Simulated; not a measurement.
# Nd8Tl4, PBE: a self-consistent calculation at fixed positions

Program: an electronic-structure code (development build), plane waves with its own PAW datasets. The cell matches entry 1538925 of the Crystallography Open Database, at 1.031 times its volume per atom.

## Input

Lengths are in Å, energies in eV and positions fractional. Keys for the starting density, mixing and convergence are left out.

```yaml
crystal:
  lattice:
    - [5.55454604, 0.0, 0.0]
    - [-2.77727302, 4.81038033, 0.0]
    - [0.0, 0.0, 13.81867601]
  atoms:
    - { symbol: Nd, position: [0.3333, 0.6667, 0.375], spin: 3.0 }
    - { symbol: Nd, position: [0.3333, 0.6667, 0.875], spin: 3.0 }
    - { symbol: Nd, position: [0.6666, 0.3333, 0.125], spin: 3.0 }
    - { symbol: Nd, position: [0.6666, 0.3333, 0.625], spin: 3.0 }
    - { symbol: Tl, position: [0.3333, 0.6667, 0.125] }
    - { symbol: Tl, position: [0.3333, 0.6667, 0.625] }
    - { symbol: Tl, position: [0.6666, 0.3333, 0.375] }
    - { symbol: Tl, position: [0.6666, 0.3333, 0.875] }
    - { symbol: Nd, position: [0.0, 0.0, 0.0], spin: 3.0 }
    - { symbol: Nd, position: [0.0, 0.0, 0.5], spin: 3.0 }
    - { symbol: Nd, position: [0.0, 0.0, 0.25], spin: 3.0 }
    - { symbol: Nd, position: [0.0, 0.0, 0.75], spin: 3.0 }
kpoints:
  mp_grid: { grid: [4, 4, 2], shift: [0.0, 0.0, 0.0] }
magnetization:
  spin_polarized: true
scf:
  occupations: { method: fermi_dirac }
hamiltonian:
  pseudopotentials: { kind: paw }
  xc: pbe
basis:
  ecutwfc: 420
```

## Result

- Free energy: -104428.3051 eV per cell, -8702.3588 eV per atom (its zero depends on the PAW datasets)
- Energy extrapolated to zero smearing: -104427.6401 eV per cell
- Valence electrons: 164
- k-points at the start of the run: 20 (the crystal's symmetry wasn't imposed)
- Spin: collinear
- Total spin moment of the cell: about 30.3 μB

Electrons near each atom are the smooth valence density's integral over a sphere (radii in Å: Nd 1.40, Tl 1.40). The spheres may overlap, only waves up to 11 Å⁻¹ are summed, and the values aren't ionic charges. The spin moments are the program's own, from other spheres that don't overlap.

| Atom | Electrons | Spin moment, μB |
|---|---|---|
| Nd 1 | 11.59 | 3.46 |
| Nd 2 | 11.59 | 3.46 |
| Nd 3 | 11.59 | 3.46 |
| Nd 4 | 11.59 | 3.46 |
| Tl 5 | 11.42 | -0.03 |
| Tl 6 | 11.42 | -0.03 |
| Tl 7 | 11.42 | -0.03 |
| Tl 8 | 11.42 | -0.03 |
| Nd 9 | 11.59 | 3.66 |
| Nd 10 | 11.59 | 3.66 |
| Nd 11 | 11.59 | 3.66 |
| Nd 12 | 11.59 | 3.66 |

Long-wave Fourier components of the smooth valence density, as its integral over the cell times exp(-iG·r), in electrons:

| h k l | d, Å | Re | Im |
|---|---|---|---|
| 0 1 0 | 4.810 | 0.05 | 0.00 |
| 1 0 0 | 4.810 | 0.02 | -0.01 |
| 1 -1 0 | 4.810 | 0.02 | -0.01 |
| 0 1 2 | 3.948 | 0.67 | 0.00 |
| 0 1 -2 | 3.948 | -0.67 | 0.00 |
| 1 0 2 | 3.948 | -0.67 | 0.00 |
| 1 0 -2 | 3.948 | 0.67 | 0.00 |
| 1 -1 2 | 3.948 | 0.67 | 0.00 |
| 1 -1 -2 | 3.948 | -0.67 | 0.00 |
| 0 0 4 | 3.455 | -32.1 | 0.00 |
| 0 1 4 | 2.806 | 48.8 | 0.00 |
| 0 1 -4 | 2.806 | 48.8 | 0.00 |
| 1 0 4 | 2.806 | 48.8 | 0.01 |
| 1 0 -4 | 2.806 | 48.8 | 0.01 |

This state isn't known to be the ground state. An open f shell has many self-consistent states, and a run often ends in a higher one.
